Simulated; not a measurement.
# K2LiAlF6, r2SCAN: a self-consistent calculation at fixed positions

Program: an electronic-structure code (development build), plane waves with its own PAW datasets. The cell is strained, with displaced atoms. It was generated, and needn't be a real material.

## Input

Lengths are in Å, energies in eV and positions fractional. Keys for the starting density, mixing and convergence are left out.

```yaml
crystal:
  lattice:
    - [-0.136726, 3.904196, 3.936271]
    - [3.994417, -0.039594, 3.839139]
    - [3.972209, 3.784856, -0.017386]
  atoms:
    - { symbol: K, position: [0.258603, 0.24714, 0.2266] }
    - { symbol: K, position: [0.748821, 0.740471, 0.761768] }
    - { symbol: Li, position: [0.493923, 0.475202, 0.513761] }
    - { symbol: Al, position: [7.2e-05, 0.005015, 0.986959] }
    - { symbol: F, position: [0.75725, 0.234902, 0.255305] }
    - { symbol: F, position: [0.247592, 0.77692, 0.220712] }
    - { symbol: F, position: [0.219976, 0.765004, 0.763983] }
    - { symbol: F, position: [0.766155, 0.241062, 0.748265] }
    - { symbol: F, position: [0.237745, 0.227408, 0.745851] }
    - { symbol: F, position: [0.763555, 0.757197, 0.276247] }
kpoints:
  mp_grid: { grid: [4, 4, 4], shift: [0.5, 0.0, 0.0] }
magnetization:
  spin_polarized: false
scf:
  occupations: { method: fermi_dirac }
  lower_state_search: "off"
hamiltonian:
  pseudopotentials: { kind: paw }
  xc: r2scan
basis:
  ecutwfc: 500
```

## Result

- Free energy: -8706.0516 eV per cell, -870.6052 eV per atom (its zero depends on the PAW datasets)
- Energy extrapolated to zero smearing: -8706.0516 eV per cell
- Valence electrons: 66
- k-points at the start of the run: 32
- Spin: not polarised

Electrons near each atom are the smooth valence density's integral over a sphere (radii in Å: K 1.40, Li 1.40, Al 1.40, F 0.96). The spheres may overlap, only waves up to 11 Å⁻¹ are summed, and the values aren't ionic charges.

| Atom | Electrons |
|---|---|
| K 1 | 7.87 |
| K 2 | 7.87 |
| Li 3 | 3.27 |
| Al 4 | 3.80 |
| F 5 | 6.76 |
| F 6 | 6.79 |
| F 7 | 6.78 |
| F 8 | 6.79 |
| F 9 | 6.81 |
| F 10 | 6.77 |

Long-wave Fourier components of the smooth valence density, as its integral over the cell times exp(-iG·r), in electrons:

| h k l | d, Å | Re | Im |
|---|---|---|---|
| 1 0 0 | 4.679 | 1.89 | 0.01 |
| 0 1 0 | 4.527 | 2.56 | -0.38 |
| 0 0 1 | 4.493 | 0.64 | 0.45 |
| 1 1 1 | 4.471 | 2.07 | -0.32 |
| 0 1 1 | 4.048 | 2.86 | 0.27 |
| 1 1 0 | 3.895 | 3.01 | -0.70 |
| 1 0 1 | 3.861 | 2.86 | -1.62 |
| 1 -1 0 | 2.851 | 1.28 | -2.29 |
| 1 0 -1 | 2.847 | 0.87 | -4.02 |
| 2 1 1 | 2.769 | 1.33 | 2.17 |
| 1 2 1 | 2.768 | 1.36 | 0.36 |
| 1 1 2 | 2.740 | -0.07 | -0.51 |
| 0 1 -1 | 2.716 | 0.87 | 1.40 |
| 1 -1 -1 | 2.474 | -3.11 | -0.47 |

This state isn't known to be the ground state.
